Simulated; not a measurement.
# ThTe, PBE: a self-consistent calculation at fixed positions

Program: an electronic-structure code (development build), plane waves with its own PAW datasets. The cell matches entry 1527468 of the Crystallography Open Database, at 1.036 times its volume per atom.

## Input

Lengths are in Å, energies in eV and positions fractional. Keys for the starting density, mixing and convergence are left out.

```yaml
crystal:
  lattice:
    - [3.869409, 0.0, 0.0]
    - [0.0, 3.869409, 0.0]
    - [0.0, 0.0, 3.869409]
  atoms:
    - { symbol: Th, position: [0.0, 0.0, 0.0] }
    - { symbol: Te, position: [0.5, 0.5, 0.5] }
kpoints:
  mp_grid: { grid: [5, 5, 5], shift: [0.0, 0.0, 0.0] }
magnetization:
  spin_polarized: false
scf:
  occupations: { method: fermi_dirac }
  lower_state_search: "off"
hamiltonian:
  pseudopotentials: { kind: paw }
  xc: pbe
basis:
  ecutwfc: 420
```

## Result

- Free energy: -20215.7991 eV per cell, -10107.8996 eV per atom (its zero depends on the PAW datasets)
- Energy extrapolated to zero smearing: -20215.7670 eV per cell
- Valence electrons: 28
- k-points at the start of the run: 10
- Spin: not polarised

Electrons near each atom are the smooth valence density's integral over a sphere (radii in Å: Th 1.40, Te 1.40). The spheres may overlap, only waves up to 11 Å⁻¹ are summed, and the values aren't ionic charges.

| Atom | Electrons |
|---|---|
| Th 1 | 8.55 |
| Te 2 | 14.22 |

Long-wave Fourier components of the smooth valence density, as its integral over the cell times exp(-iG·r), in electrons:

| h k l | d, Å | Re | Im |
|---|---|---|---|
| 0 0 1 | 3.869 | -5.54 | 0.00 |
| 0 1 0 | 3.869 | -5.54 | 0.00 |
| 1 0 0 | 3.869 | -5.54 | 0.00 |
| 0 1 1 | 2.736 | 11.6 | 0.00 |
| 0 1 -1 | 2.736 | 11.6 | 0.00 |
| 1 0 1 | 2.736 | 11.6 | 0.00 |
| 1 0 -1 | 2.736 | 11.6 | 0.00 |
| 1 1 0 | 2.736 | 11.6 | 0.00 |
| 1 -1 0 | 2.736 | 11.6 | 0.00 |
| 1 1 1 | 2.234 | -5.27 | 0.00 |
| 1 1 -1 | 2.234 | -5.27 | 0.00 |
| 1 -1 1 | 2.234 | -5.27 | 0.00 |
| 1 -1 -1 | 2.234 | -5.27 | 0.00 |
| 0 0 2 | 1.935 | 6.66 | 0.00 |

This state isn't known to be the ground state.
